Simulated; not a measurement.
# Mo4Co8, a composed functional: a self-consistent calculation at fixed positions

Program: an electronic-structure code (development build), plane waves with its own PAW datasets. The cell is a known structure type with other elements put in, at an estimated volume. It was generated, and needn't be a real material.

## Input

Lengths are in Å, energies in eV and positions fractional. Keys for the starting density, mixing and convergence are left out.

```yaml
crystal:
  lattice:
    - [4.566558, 0.0, 0.0]
    - [-2.283279, 3.954756, 0.0]
    - [0.0, 0.0, 7.589009]
  atoms:
    - { symbol: Mo, position: [0.33333, 0.66667, 0.56934] }
    - { symbol: Mo, position: [0.66666, 0.33333, 0.06934] }
    - { symbol: Mo, position: [0.33333, 0.66667, 0.93066] }
    - { symbol: Mo, position: [0.66667, 0.33334, 0.43066] }
    - { symbol: Co, position: [0.0, 0.0, 0.5] }
    - { symbol: Co, position: [0.0, 0.0, 0.0] }
    - { symbol: Co, position: [0.17084, 0.34169, 0.25] }
    - { symbol: Co, position: [0.82915, 0.17084, 0.75] }
    - { symbol: Co, position: [0.65831, 0.82915, 0.25] }
    - { symbol: Co, position: [0.82916, 0.65831, 0.75] }
    - { symbol: Co, position: [0.17085, 0.82916, 0.25] }
    - { symbol: Co, position: [0.34169, 0.17085, 0.75] }
kpoints:
  mp_grid: { grid: [5, 5, 3], shift: [0.0, 0.0, 0.5] }
magnetization:
  spin_polarized: false
scf:
  occupations: { method: gaussian, width: 0.0215 }
  lower_state_search: "off"
hamiltonian:
  pseudopotentials: { kind: paw }
  xc: { exchange: r2scan, correlation: pbesol }
basis:
  ecutwfc: 500
```

## Result

- Free energy: -60982.1586 eV per cell, -5081.8466 eV per atom (its zero depends on the PAW datasets)
- Energy extrapolated to zero smearing: -60982.1570 eV per cell
- Valence electrons: 192
- k-points at the start of the run: 10
- Spin: not polarised

Electrons near each atom are the smooth valence density's integral over a sphere (radii in Å: Mo 1.40, Co 1.39). The spheres may overlap, only waves up to 11 Å⁻¹ are summed, and the values aren't ionic charges.

| Atom | Electrons |
|---|---|
| Mo 1 | 12.89 |
| Mo 2 | 12.89 |
| Mo 3 | 12.89 |
| Mo 4 | 12.89 |
| Co 5 | 17.35 |
| Co 6 | 17.35 |
| Co 7 | 17.47 |
| Co 8 | 17.47 |
| Co 9 | 17.47 |
| Co 10 | 17.47 |
| Co 11 | 17.47 |
| Co 12 | 17.47 |

Long-wave Fourier components of the smooth valence density, as its integral over the cell times exp(-iG·r), in electrons:

| h k l | d, Å | Re | Im |
|---|---|---|---|
| 0 1 0 | 3.955 | 20.5 | 0.00 |
| 1 0 0 | 3.955 | 20.5 | 0.00 |
| 1 -1 0 | 3.955 | 20.5 | 0.00 |
| 0 0 2 | 3.795 | -31.6 | 0.00 |
| 0 1 1 | 3.507 | 11.9 | 0.00 |
| 0 1 -1 | 3.507 | -11.9 | 0.00 |
| 1 0 1 | 3.507 | -11.9 | 0.00 |
| 1 0 -1 | 3.507 | 11.9 | 0.00 |
| 1 -1 1 | 3.507 | 11.9 | 0.00 |
| 1 -1 -1 | 3.507 | -11.9 | 0.00 |
| 0 1 2 | 2.738 | 5.28 | 0.00 |
| 0 1 -2 | 2.738 | 5.28 | 0.00 |
| 1 0 2 | 2.738 | 5.28 | 0.00 |
| 1 0 -2 | 2.738 | 5.28 | 0.00 |

This state isn't known to be the ground state.
